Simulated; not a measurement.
# Ti2O2Cl2, HSE06: a self-consistent calculation at fixed positions

Program: an electronic-structure code (development build), plane waves with its own PAW datasets. The cell is a known structure type with other elements put in, at an estimated volume. It was generated, and needn't be a real material.

## Input

Lengths are in Å, energies in eV and positions fractional. Keys for the starting density, mixing and convergence are left out.

```yaml
crystal:
  lattice:
    - [3.595333, 0.0, 0.0]
    - [0.0, 3.585401, 0.0]
    - [0.0, 0.0, 7.617735]
  atoms:
    - { symbol: Ti, position: [0.0, 0.5, 0.07], spin: 1.0 }
    - { symbol: Ti, position: [0.5, 0.0, 0.93], spin: -1.0 }
    - { symbol: O, position: [0.0, 0.0, 0.94], spin: 0.0 }
    - { symbol: O, position: [0.5, 0.5, 0.06], spin: 0.0 }
    - { symbol: Cl, position: [0.0, 0.0, 0.3], spin: 0.0 }
    - { symbol: Cl, position: [0.5, 0.5, 0.7], spin: 0.0 }
kpoints:
  mp_grid: { grid: [3, 3, 1], shift: [0, 0, 0] }
magnetization:
  spin_polarized: true
scf:
  occupations: { method: fermi_dirac }
hamiltonian:
  pseudopotentials: { kind: paw }
  xc: hse06
total_charge: 1
basis:
  ecutwfc: 420
```

## Result

The hybrid ran on the mesh above. Its free energy and density were then corrected to a 5×5×3 mesh, by adding the change that a PBE run showed between the two meshes.

- Free energy: -8307.7216 eV per cell, -1384.6203 eV per atom (its zero depends on the PAW datasets)
- Valence electrons: 49
- k-points at the start of the run: 4
- Spin: collinear
- Total spin moment of the cell: about -0.1 μB

Electrons near each atom are the smooth valence density's integral over a sphere (radii in Å: Ti 1.40, O 0.95, Cl 1.28). The spheres may overlap, only waves up to 11 Å⁻¹ are summed, and the values aren't ionic charges. The spin moments are the program's own, from other spheres that don't overlap.

| Atom | Electrons | Spin moment, μB |
|---|---|---|
| Ti 1 | 12.00 | -0.03 |
| Ti 2 | 12.00 | -0.03 |
| O 3 | 5.95 | 0.00 |
| O 4 | 5.95 | 0.00 |
| Cl 5 | 6.13 | 0.00 |
| Cl 6 | 6.13 | 0.00 |

Long-wave Fourier components of the smooth valence density, as its integral over the cell times exp(-iG·r), in electrons:

| h k l | d, Å | Re | Im |
|---|---|---|---|
| 0 0 1 | 7.618 | 26.1 | 0.00 |
| 0 0 2 | 3.809 | 10.6 | 0.00 |
| 1 0 1 | 3.251 | 0.00 | -10.3 |
| 1 0 -1 | 3.251 | 0.00 | 10.3 |
| 0 1 1 | 3.244 | 0.00 | 2.46 |
| 0 1 -1 | 3.244 | 0.00 | -2.46 |
| 1 0 2 | 2.615 | 0.00 | -1.31 |
| 1 0 -2 | 2.615 | 0.00 | 1.31 |
| 0 1 2 | 2.611 | 0.00 | 18.5 |
| 0 1 -2 | 2.611 | 0.00 | -18.5 |
| 0 0 3 | 2.539 | 10.7 | 0.00 |
| 1 1 0 | 2.539 | 0.91 | 0.00 |
| 1 -1 0 | 2.539 | 0.91 | 0.00 |
| 1 1 1 | 2.409 | -4.87 | 0.00 |

This state isn't known to be the ground state. A hybrid can settle in a wrong state on a partly filled d or f shell, so these values are doubtful.
